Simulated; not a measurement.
# Sm2H2Se2, PBE: a self-consistent calculation at fixed positions

Program: an electronic-structure code (development build), plane waves with its own PAW datasets. The cell is a known structure type with other elements put in, at an estimated volume. It was generated, and needn't be a real material.

## Input

Lengths are in Å, energies in eV and positions fractional. Keys for the starting density, mixing and convergence are left out.

```yaml
crystal:
  lattice:
    - [3.96842, 0.0, 0.0]
    - [0.0, 3.96842, 0.0]
    - [0.0, 0.0, 6.908864]
  atoms:
    - { symbol: Sm, position: [0.0, 0.5, 0.18], spin: 5, spin_axis: [0.0, 0.0, 1.0] }
    - { symbol: Sm, position: [0.5, 0.0, 0.82], spin: -5, spin_axis: [0.0, 0.0, 1.0] }
    - { symbol: H, position: [0.0, 0.0, 0.0] }
    - { symbol: H, position: [0.5, 0.5, 0.0] }
    - { symbol: Se, position: [0.0, 0.5, 0.63] }
    - { symbol: Se, position: [0.5, 0.0, 0.37] }
kpoints:
  mp_grid: { grid: [5, 5, 3], shift: [0.0, 0.0, 0.5] }
magnetization:
  noncollinear: true
  spin_orbit: false
scf:
  occupations: { method: fermi_dirac }
hamiltonian:
  pseudopotentials: { kind: paw }
  xc: pbe
basis:
  ecutwfc: 420
```

## Result

- Free energy: -27465.6353 eV per cell, -4577.6059 eV per atom (its zero depends on the PAW datasets)
- Energy extrapolated to zero smearing: -27465.4079 eV per cell
- Valence electrons: 66
- k-points at the start of the run: 12
- Spin: spinor wavefunctions
- Total spin moment of the cell: about (0.0, 0.0, 0.0) μB

Electrons near each atom are the smooth valence density's integral over a sphere (radii in Å: Sm 1.40, H 0.66, Se 1.40). The spheres may overlap, only waves up to 11 Å⁻¹ are summed, and the values aren't ionic charges. The spin moments are the program's own, under a smooth weight round each atom that overlaps its neighbours', so an atom can show some of a neighbour's spin and they needn't add up to the total.

| Atom | Electrons | Spin moment (x, y, z), μB |
|---|---|---|
| Sm 1 | 13.69 | 0.00, 0.00, 5.10 |
| Sm 2 | 13.69 | 0.00, 0.00, -5.10 |
| H 3 | 0.68 | 0.00, 0.00, 0.00 |
| H 4 | 0.68 | 0.00, 0.00, 0.00 |
| Se 5 | 14.96 | 0.00, 0.00, 0.05 |
| Se 6 | 14.96 | 0.00, 0.00, -0.05 |

Long-wave Fourier components of the smooth valence density, as its integral over the cell times exp(-iG·r), in electrons:

| h k l | d, Å | Re | Im |
|---|---|---|---|
| 0 0 1 | 6.909 | -6.54 | 0.00 |
| 0 0 2 | 3.454 | -12.5 | 0.00 |
| 0 1 1 | 3.441 | 0.00 | 0.41 |
| 0 1 -1 | 3.441 | 0.00 | -0.41 |
| 1 0 1 | 3.441 | 0.00 | -0.41 |
| 1 0 -1 | 3.441 | 0.00 | 0.41 |
| 1 1 0 | 2.806 | -35.6 | 0.00 |
| 1 -1 0 | 2.806 | -35.6 | 0.00 |
| 0 1 2 | 2.606 | 0.00 | 31.2 |
| 0 1 -2 | 2.606 | 0.00 | -31.2 |
| 1 0 2 | 2.606 | 0.00 | -31.2 |
| 1 0 -2 | 2.606 | 0.00 | 31.2 |
| 1 1 1 | 2.600 | 8.42 | 0.00 |
| 1 1 -1 | 2.600 | 8.42 | 0.00 |

This state isn't known to be the ground state. An open f shell has many self-consistent states, and a run often ends in a higher one.
